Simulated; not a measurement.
# VO2Li, PBE: a self-consistent calculation at fixed positions

Program: an electronic-structure code (development build), plane waves with its own PAW datasets. The cell is strained, with displaced atoms. It was generated, and needn't be a real material.

## Input

Lengths are in Å, energies in eV and positions fractional. Keys for the starting density, mixing and convergence are left out.

```yaml
crystal:
  lattice:
    - [2.884607, 0.099283, 0.022637]
    - [-1.356322, 2.431376, -0.062633]
    - [-1.374354, 0.674523, 4.883488]
  atoms:
    - { symbol: V, position: [0.497495, 0.517119, 0.500569], spin: 2, spin_axis: [1.0, 0.0, 0.0] }
    - { symbol: O, position: [0.245103, 0.753599, 0.734029] }
    - { symbol: O, position: [0.765336, 0.243336, 0.272299] }
    - { symbol: Li, position: [0.002251, 0.02109, 0.00257] }
kpoints:
  mp_grid: { grid: [7, 7, 4], shift: [0.0, 0.5, 0.0] }
magnetization:
  noncollinear: true
  spin_orbit: false
  spin_spiral: { q: [0.401, 0.008, 0.263] }
scf:
  occupations: { method: fermi_dirac, width: 0.0692 }
hamiltonian:
  pseudopotentials: { kind: paw }
  xc: pbe
basis:
  ecutwfc: 420
```

## Result

- Free energy: -4255.8744 eV per cell, -1063.9686 eV per atom (its zero depends on the PAW datasets)
- Energy extrapolated to zero smearing: -4255.8585 eV per cell
- Valence electrons: 28
- k-points at the start of the run: 99
- Spin: spinor wavefunctions

Electrons near each atom are the smooth valence density's integral over a sphere (radii in Å: V 1.40, O 0.95, Li 1.40). The spheres may overlap, only waves up to 11 Å⁻¹ are summed, and the values aren't ionic charges. The spin moments are the program's own, under a smooth weight round each atom that overlaps its neighbours', so an atom can show some of a neighbour's spin and they needn't add up to the total. Each is in the spiral's frame at its atom.

| Atom | Electrons | Spin moment (x, y, z), μB |
|---|---|---|
| V 1 | 13.10 | 1.37, 0.00, 0.00 |
| O 2 | 5.76 | 0.11, -0.01, 0.00 |
| O 3 | 5.77 | 0.10, 0.01, 0.00 |
| Li 4 | 3.39 | 0.00, 0.00, 0.00 |

Long-wave Fourier components of the smooth valence density, as its integral over the cell times exp(-iG·r), in electrons:

| h k l | d, Å | Re | Im |
|---|---|---|---|
| 0 0 1 | 4.908 | -9.58 | 0.03 |
| 1 0 0 | 2.527 | -5.06 | -0.15 |
| 0 1 0 | 2.458 | -5.12 | 0.54 |
| 0 0 2 | 2.454 | 1.29 | 0.19 |
| 1 0 -1 | 2.429 | 1.08 | 0.24 |
| 1 -1 -1 | 2.371 | -5.00 | -0.65 |
| 1 -1 0 | 2.321 | 1.05 | 1.34 |
| 0 1 1 | 2.316 | 1.05 | -0.92 |
| 1 0 1 | 2.100 | 13.9 | -0.31 |
| 0 1 -1 | 2.095 | 13.9 | -0.62 |
| 1 -1 -2 | 1.988 | 13.1 | 0.95 |
| 1 0 -2 | 1.941 | -3.09 | -0.10 |
| 1 -1 1 | 1.902 | -2.71 | -0.58 |
| 0 1 2 | 1.856 | -2.66 | 0.34 |

This state isn't known to be the ground state.
